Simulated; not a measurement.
# Se2Na2Cu2, PBE0: a self-consistent calculation at fixed positions

Program: an electronic-structure code (development build), plane waves with its own PAW datasets. The cell is strained, with displaced atoms. It was generated, and needn't be a real material.

## Input

Lengths are in Å, energies in eV and positions fractional. Keys for the starting density, mixing and convergence are left out.

```yaml
crystal:
  lattice:
    - [4.255847, -0.055841, 0.014274]
    - [-0.055841, 4.012388, 0.050279]
    - [0.023744, 0.083635, 6.754347]
  atoms:
    - { symbol: Se, position: [0.232722, 0.230691, 0.724153] }
    - { symbol: Se, position: [0.758566, 0.752381, 0.275891] }
    - { symbol: Na, position: [0.214272, 0.260157, 0.153858] }
    - { symbol: Na, position: [0.717719, 0.769053, 0.851487] }
    - { symbol: Cu, position: [0.724459, 0.2519, 0.494077], spin: 1.0 }
    - { symbol: Cu, position: [0.236025, 0.71996, 0.492481], spin: 1.0 }
kpoints:
  mp_grid: { grid: [3, 3, 2], shift: [0, 0, 0] }
magnetization:
  spin_polarized: true
scf:
  occupations: { method: fermi_dirac }
hamiltonian:
  pseudopotentials: { kind: paw }
  xc: pbe0
basis:
  ecutwfc: 420
```

## Result

The hybrid ran on the mesh above. Its free energy and density were then corrected to a 4×5×3 mesh, by adding the change that a PBE run showed between the two meshes.

- Free energy: -27167.2582 eV per cell, -4527.8764 eV per atom (its zero depends on the PAW datasets)
- Valence electrons: 88
- k-points at the start of the run: 10
- Spin: collinear, with every site's spin moment under 0.01 μB

Electrons near each atom are the smooth valence density's integral over a sphere (radii in Å: Se 1.40, Na 1.40, Cu 1.40). The spheres may overlap, only waves up to 11 Å⁻¹ are summed, and the values aren't ionic charges.

| Atom | Electrons |
|---|---|
| Se 1 | 15.17 |
| Se 2 | 15.20 |
| Na 3 | 8.30 |
| Na 4 | 8.29 |
| Cu 5 | 18.48 |
| Cu 6 | 18.48 |

Long-wave Fourier components of the smooth valence density, as the integral over the cell of the density times exp(-iG·r), in electrons:

| h k l | d, Å | Re | Im |
|---|---|---|---|
| 0 0 1 | 6.753 | -31.0 | -1.66 |
| 1 0 0 | 4.255 | 1.10 | -0.07 |
| 0 1 0 | 4.010 | -1.09 | -0.24 |
| 1 0 1 | 3.612 | 13.4 | -1.45 |
| 1 0 -1 | 3.588 | -11.6 | 2.12 |
| 0 1 1 | 3.487 | 15.3 | 2.89 |
| 0 1 -1 | 3.411 | -8.96 | -1.99 |
| 0 0 2 | 3.376 | 3.72 | 2.77 |
| 1 -1 0 | 2.959 | 5.44 | 2.39 |
| 1 1 0 | 2.880 | -5.84 | 2.79 |
| 1 -1 -1 | 2.723 | 31.9 | 2.31 |
| 1 -1 1 | 2.697 | 31.0 | 4.29 |
| 1 1 1 | 2.671 | -28.4 | -7.29 |
| 1 0 2 | 2.654 | -20.3 | -2.52 |

This state isn't known to be the ground state.
